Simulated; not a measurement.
# Ni3AuB, r2SCAN +U: a self-consistent calculation at fixed positions

Program: an electronic-structure code (development build), plane waves with its own PAW datasets. The cell is a known structure type with other elements put in, at an estimated volume. It was generated, and needn't be a real material.

## Input

Lengths are in Å, energies in eV and positions fractional. Keys for the starting density, mixing and convergence are left out.

```yaml
crystal:
  lattice:
    - [3.885439, 0.0, 0.0]
    - [0.0, 3.885439, 0.0]
    - [0.0, 0.0, 3.885439]
  atoms:
    - { symbol: Ni, position: [0.0, 0.5, 0.5] }
    - { symbol: Ni, position: [0.5, 0.0, 0.5] }
    - { symbol: Ni, position: [0.5, 0.5, 0.0] }
    - { symbol: Au, position: [0.0, 0.0, 0.0] }
    - { symbol: B, position: [0.5, 0.5, 0.5] }
kpoints:
  mp_grid: { grid: [5, 5, 5], shift: [0.0, 0.0, 0.0] }
magnetization:
  spin_polarized: false
scf:
  occupations: { method: fermi_dirac }
  lower_state_search: "off"
hamiltonian:
  pseudopotentials: { kind: paw }
  xc: r2scan
  hubbard:
    projectors: all-electron-ortho-atomic
    sites: [{ species: Ni, l: d, u_eff: 2.63 }]
basis:
  ecutwfc: 500
```

## Result

- Free energy: -30851.9773 eV per cell, -6170.3955 eV per atom (its zero depends on the PAW datasets)
- Energy extrapolated to zero smearing: -30851.9442 eV per cell
- Valence electrons: 76
- k-points at the start of the run: 10
- Spin: not polarised

Electrons near each atom are the smooth valence density's integral over a sphere (radii in Å: Ni 1.38, Au 1.40, B 1.15). The spheres may overlap, only waves up to 11 Å⁻¹ are summed, and the values aren't ionic charges.

| Atom | Electrons |
|---|---|
| Ni 1 | 18.02 |
| Ni 2 | 18.02 |
| Ni 3 | 18.02 |
| Au 4 | 17.89 |
| B 5 | 3.41 |

Eigenvalues of the Hubbard occupation matrices (for one spin):

- Ni 1 3d: 0.85 0.86 0.86 0.93 0.96
- Ni 2 3d: 0.85 0.86 0.86 0.93 0.96
- Ni 3 3d: 0.85 0.86 0.86 0.93 0.96

Long-wave Fourier components of the smooth valence density, as its integral over the cell times exp(-iG·r), in electrons:

| h k l | d, Å | Re | Im |
|---|---|---|---|
| 0 0 1 | 3.885 | -2.89 | 0.00 |
| 0 1 0 | 3.885 | -2.89 | 0.00 |
| 1 0 0 | 3.885 | -2.89 | 0.00 |
| 0 1 1 | 2.747 | -1.08 | 0.00 |
| 0 1 -1 | 2.747 | -1.08 | 0.00 |
| 1 0 1 | 2.747 | -1.08 | 0.00 |
| 1 0 -1 | 2.747 | -1.08 | 0.00 |
| 1 1 0 | 2.747 | -1.08 | 0.00 |
| 1 -1 0 | 2.747 | -1.08 | 0.00 |
| 1 1 1 | 2.243 | 42.2 | 0.00 |
| 1 1 -1 | 2.243 | 42.2 | 0.00 |
| 1 -1 1 | 2.243 | 42.2 | 0.00 |
| 1 -1 -1 | 2.243 | 42.2 | 0.00 |
| 0 0 2 | 1.943 | 37.9 | 0.00 |

This state isn't known to be the ground state.
